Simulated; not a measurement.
# ZrAl2O6Cl, r2SCAN: a self-consistent calculation at fixed positions

Program: an electronic-structure code (development build), plane waves with its own PAW datasets. The cell is a known structure type with other elements put in, at an estimated volume. It was generated, and needn't be a real material.

## Input

Lengths are in Å, energies in eV and positions fractional. Keys for the starting density, mixing and convergence are left out.

```yaml
crystal:
  lattice:
    - [5.211329, 0.0, 0.0]
    - [-2.605665, 4.513147, 0.0]
    - [0.0, 0.0, 7.312873]
  atoms:
    - { symbol: Zr, position: [0.0, 0.0, 0.0] }
    - { symbol: Al, position: [0.3333, 0.6667, 0.0] }
    - { symbol: Al, position: [0.6667, 0.3333, 0.0] }
    - { symbol: O, position: [0.0, 0.63615, 0.1334] }
    - { symbol: O, position: [0.36385, 0.36385, 0.1334] }
    - { symbol: O, position: [0.63615, 0.0, 0.1334] }
    - { symbol: O, position: [0.36385, 0.0, 0.8666] }
    - { symbol: O, position: [0.63615, 0.63615, 0.8666] }
    - { symbol: O, position: [0.0, 0.36385, 0.8666] }
    - { symbol: Cl, position: [0.0, 0.0, 0.5] }
kpoints:
  mp_grid: { grid: [4, 4, 3], shift: [0.0, 0.0, 0.0] }
magnetization:
  spin_polarized: false
scf:
  occupations: { method: fermi_dirac }
  lower_state_search: "off"
hamiltonian:
  pseudopotentials: { kind: paw }
  xc: r2scan
basis:
  ecutwfc: 500
```

## Result

- Free energy: -9776.3241 eV per cell, -977.6324 eV per atom (its zero depends on the PAW datasets)
- Energy extrapolated to zero smearing: -9776.1542 eV per cell
- Valence electrons: 61
- k-points at the start of the run: 17
- Spin: not polarised

Electrons near each atom are the smooth valence density's integral over a sphere (radii in Å: Zr 1.40, Al 1.40, O 0.95, Cl 1.28). The spheres may overlap, only waves up to 11 Å⁻¹ are summed, and the values aren't ionic charges.

| Atom | Electrons |
|---|---|
| Zr 1 | 10.25 |
| Al 2 | 3.61 |
| Al 3 | 3.61 |
| O 4 | 5.71 |
| O 5 | 5.71 |
| O 6 | 5.71 |
| O 7 | 5.71 |
| O 8 | 5.71 |
| O 9 | 5.71 |
| Cl 10 | 5.82 |

Long-wave Fourier components of the smooth valence density, as its integral over the cell times exp(-iG·r), in electrons:

| h k l | d, Å | Re | Im |
|---|---|---|---|
| 0 0 1 | 7.313 | 31.3 | 0.00 |
| 1 0 0 | 4.513 | 8.53 | 0.00 |
| 0 1 0 | 4.513 | 8.53 | 0.00 |
| 1 -1 0 | 4.513 | 8.53 | 0.00 |
| 0 1 1 | 3.841 | -0.19 | 0.00 |
| 0 1 -1 | 3.841 | -0.19 | 0.00 |
| 1 0 1 | 3.841 | -0.19 | 0.00 |
| 1 0 -1 | 3.841 | -0.19 | 0.00 |
| 1 -1 1 | 3.841 | -0.19 | 0.00 |
| 1 -1 -1 | 3.841 | -0.19 | 0.00 |
| 0 0 2 | 3.656 | 9.98 | 0.00 |
| 0 1 2 | 2.841 | 8.63 | 0.00 |
| 0 1 -2 | 2.841 | 8.63 | 0.00 |
| 1 0 2 | 2.841 | 8.63 | 0.00 |

This state isn't known to be the ground state.
